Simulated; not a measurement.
# F8Cs2As2, PBE: a self-consistent calculation at fixed positions

Program: an electronic-structure code (development build), plane waves with its own PAW datasets. The cell is strained, with displaced atoms. It was generated, and needn't be a real material.

## Input

Lengths are in Å, energies in eV and positions fractional. Keys for the starting density, mixing and convergence are left out.

```yaml
crystal:
  lattice:
    - [6.497088, 0.206135, 0.255074]
    - [0.152253, 4.935549, 0.070551]
    - [-2.817783, 0.015012, 7.916803]
  atoms:
    - { symbol: F, position: [0.540948, 0.961166, 0.715054] }
    - { symbol: F, position: [0.461126, 0.443899, 0.287785] }
    - { symbol: Cs, position: [0.103735, 0.788942, 0.788881] }
    - { symbol: Cs, position: [0.912059, 0.308425, 0.216483] }
    - { symbol: F, position: [0.494345, 0.359112, 0.876541] }
    - { symbol: F, position: [0.494433, 0.86957, 0.119189] }
    - { symbol: As, position: [0.533531, 0.283701, 0.678823] }
    - { symbol: As, position: [0.472011, 0.773688, 0.315304] }
    - { symbol: F, position: [0.823939, 0.328088, 0.837673] }
    - { symbol: F, position: [0.161648, 0.825035, 0.155051] }
    - { symbol: F, position: [0.227891, 0.27738, 0.592993] }
    - { symbol: F, position: [0.76259, 0.771697, 0.414822] }
kpoints:
  mp_grid: { grid: [3, 4, 3], shift: [0.0, 0.5, 0.5] }
magnetization:
  spin_polarized: false
scf:
  occupations: { method: fermi_dirac }
  lower_state_search: "off"
hamiltonian:
  pseudopotentials: { kind: paw }
  xc: pbe
basis:
  ecutwfc: 420
```

## Result

- Free energy: -27526.3030 eV per cell, -2293.8586 eV per atom (its zero depends on the PAW datasets)
- Energy extrapolated to zero smearing: -27526.3030 eV per cell
- Valence electrons: 104
- k-points at the start of the run: 18
- Spin: not polarised

Electrons near each atom are the smooth valence density's integral over a sphere (radii in Å: F 0.96, Cs 1.40, As 1.40). The spheres may overlap, only waves up to 11 Å⁻¹ are summed, and the values aren't ionic charges.

| Atom | Electrons |
|---|---|
| F 1 | 6.86 |
| F 2 | 6.82 |
| Cs 3 | 6.69 |
| Cs 4 | 6.69 |
| F 5 | 6.74 |
| F 6 | 6.74 |
| As 7 | 15.61 |
| As 8 | 15.62 |
| F 9 | 6.70 |
| F 10 | 6.69 |
| F 11 | 6.71 |
| F 12 | 6.73 |

Long-wave Fourier components of the smooth valence density, as its integral over the cell times exp(-iG·r), in electrons:

| h k l | d, Å | Re | Im |
|---|---|---|---|
| 0 0 1 | 8.019 | -5.41 | 0.36 |
| 1 0 0 | 6.196 | -32.9 | -0.21 |
| 1 0 -1 | 5.815 | 12.0 | -0.69 |
| 0 1 0 | 4.927 | -1.25 | -0.51 |
| 1 0 1 | 4.318 | 3.26 | -1.28 |
| 0 1 1 | 4.245 | 31.4 | -0.41 |
| 0 1 -1 | 4.152 | -29.5 | 1.78 |
| 0 0 2 | 4.010 | -33.3 | -0.56 |
| 1 1 0 | 3.990 | 5.73 | -2.02 |
| 1 0 -2 | 3.947 | 29.3 | 0.59 |
| 1 1 -1 | 3.846 | 38.7 | -3.14 |
| 1 -1 0 | 3.735 | -5.70 | -3.25 |
| 1 -1 -1 | 3.678 | -38.3 | -2.57 |
| 1 1 1 | 3.349 | -8.62 | -5.84 |

This state isn't known to be the ground state.
